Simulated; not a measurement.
# Ba2CoO6W, r2SCAN: a self-consistent calculation at fixed positions

Program: an electronic-structure code (development build), plane waves with its own PAW datasets. The cell is strained, with displaced atoms. It was generated, and needn't be a real material.

## Input

Lengths are in Å, energies in eV and positions fractional. Keys for the starting density, mixing and convergence are left out.

```yaml
crystal:
  lattice:
    - [-0.057947, 4.164343, 4.099041]
    - [4.054064, 0.066918, 3.974176]
    - [4.120992, 4.106405, -1.0e-05]
  atoms:
    - { symbol: Ba, position: [0.233223, 0.291033, 0.268097] }
    - { symbol: Ba, position: [0.760769, 0.750558, 0.727645] }
    - { symbol: Co, position: [0.981324, 0.015476, 0.983204] }
    - { symbol: O, position: [0.712735, 0.224613, 0.277015] }
    - { symbol: O, position: [0.272953, 0.765594, 0.234607] }
    - { symbol: O, position: [0.265269, 0.728913, 0.727353] }
    - { symbol: O, position: [0.766391, 0.192813, 0.75143] }
    - { symbol: O, position: [0.25748, 0.200687, 0.751795] }
    - { symbol: O, position: [0.715182, 0.76531, 0.239562] }
    - { symbol: W, position: [0.512238, 0.516367, 0.451806] }
kpoints:
  mp_grid: { grid: [4, 4, 4], shift: [0.0, 0.5, 0.0] }
magnetization:
  spin_polarized: false
scf:
  occupations: { method: fermi_dirac, width: 0.0103 }
  lower_state_search: "off"
hamiltonian:
  pseudopotentials: { kind: paw }
  xc: r2scan
basis:
  ecutwfc: 500
```

## Result

- Free energy: -30876.1390 eV per cell, -3087.6139 eV per atom (its zero depends on the PAW datasets)
- Energy extrapolated to zero smearing: -30876.1361 eV per cell
- Valence electrons: 87
- k-points at the start of the run: 32
- Spin: not polarised

Electrons near each atom are the smooth valence density's integral over a sphere (radii in Å: Ba 1.40, Co 1.39, O 0.95, W 1.40). The spheres may overlap, only waves up to 11 Å⁻¹ are summed, and the values aren't ionic charges.

| Atom | Electrons |
|---|---|
| Ba 1 | 7.41 |
| Ba 2 | 7.39 |
| Co 3 | 16.96 |
| O 4 | 5.74 |
| O 5 | 5.75 |
| O 6 | 5.67 |
| O 7 | 5.69 |
| O 8 | 5.67 |
| O 9 | 5.79 |
| W 10 | 13.05 |

Long-wave Fourier components of the smooth valence density, as its integral over the cell times exp(-iG·r), in electrons:

| h k l | d, Å | Re | Im |
|---|---|---|---|
| 1 0 0 | 4.810 | 2.01 | 2.21 |
| 1 1 1 | 4.719 | 4.97 | 0.41 |
| 0 0 1 | 4.718 | 2.62 | -1.21 |
| 0 1 0 | 4.616 | 7.77 | 0.25 |
| 0 1 1 | 4.115 | 23.0 | 5.01 |
| 1 0 1 | 4.100 | 22.4 | 7.47 |
| 1 1 0 | 4.034 | 22.5 | 0.06 |
| 1 0 -1 | 2.926 | 16.6 | -5.12 |
| 2 1 1 | 2.921 | 16.7 | 3.09 |
| 1 1 2 | 2.909 | 15.6 | 4.85 |
| 1 -1 0 | 2.900 | 16.2 | 6.47 |
| 1 2 1 | 2.837 | 16.1 | -5.16 |
| 0 1 -1 | 2.832 | 15.7 | -6.11 |
| 1 -1 -1 | 2.503 | 5.48 | 2.20 |

This state isn't known to be the ground state.
